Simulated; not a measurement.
# SbBO4, a composed functional: a self-consistent calculation at fixed positions

Program: an electronic-structure code (development build), plane waves with its own PAW datasets. The cell is a known structure type with other elements put in, at an estimated volume, with no exact symmetry. It was generated, and needn't be a real material.

## Input

Lengths are in Å, energies in eV and positions fractional. Keys for the starting density, mixing and convergence are left out.

```yaml
crystal:
  lattice:
    - [0.01040172, 4.58897913, -0.11686702]
    - [4.64449685, 0.01040172, -0.02143267]
    - [2.34378629, 2.38876967, -3.67180695]
  atoms:
    - { symbol: Sb, position: [0.997992, 0.997033, 0.996149] }
    - { symbol: B, position: [0.745776, 0.249668, 0.491188] }
    - { symbol: O, position: [0.40631, 0.297854, 0.70517] }
    - { symbol: O, position: [0.709313, 0.129285, 0.271458] }
    - { symbol: O, position: [0.888658, 0.982614, 0.705942] }
    - { symbol: O, position: [0.015036, 0.600404, 0.282574] }
kpoints:
  mp_grid: { grid: [5, 5, 5], shift: [0.0, 0.0, 0.0] }
magnetization:
  spin_polarized: false
scf:
  occupations: { method: fermi_dirac }
  lower_state_search: "off"
hamiltonian:
  pseudopotentials: { kind: paw }
  xc: { exchange: b88, correlation: lyp }
basis:
  ecutwfc: 420
```

## Result

- Free energy: -8932.2720 eV per cell, -1488.7120 eV per atom (its zero depends on the PAW datasets)
- Energy extrapolated to zero smearing: -8932.2720 eV per cell
- Valence electrons: 42
- k-points at the start of the run: 63
- Spin: not polarised

Electrons near each atom are the smooth valence density's integral over a sphere (radii in Å: Sb 1.40, B 1.15, O 0.95). The spheres may overlap, only waves up to 11 Å⁻¹ are summed, and the values aren't ionic charges.

| Atom | Electrons |
|---|---|
| Sb 1 | 15.43 |
| B 2 | 4.30 |
| O 3 | 6.03 |
| O 4 | 5.98 |
| O 5 | 5.88 |
| O 6 | 5.95 |

Long-wave Fourier components of the smooth valence density, as its integral over the cell times exp(-iG·r), in electrons:

| h k l | d, Å | Re | Im |
|---|---|---|---|
| 1 0 1 | 3.958 | 13.7 | -5.92 |
| 0 1 1 | 3.919 | 13.0 | 7.11 |
| 0 1 0 | 3.887 | 13.2 | -6.37 |
| 1 0 0 | 3.782 | 13.5 | 6.49 |
| 0 0 1 | 3.599 | 4.00 | -0.07 |
| 1 1 1 | 3.269 | 7.33 | -0.14 |
| 1 -1 0 | 3.256 | 7.44 | -0.60 |
| 1 1 2 | 2.472 | 9.08 | -12.0 |
| 1 -1 1 | 2.450 | 7.73 | 13.2 |
| 1 -1 -1 | 2.380 | 7.10 | -12.4 |
| 1 1 0 | 2.371 | 8.52 | 12.4 |
| 0 2 1 | 2.322 | -2.45 | 0.51 |
| 2 0 1 | 2.292 | -2.30 | 0.49 |
| 1 0 2 | 2.171 | 3.72 | -1.04 |

This state isn't known to be the ground state.
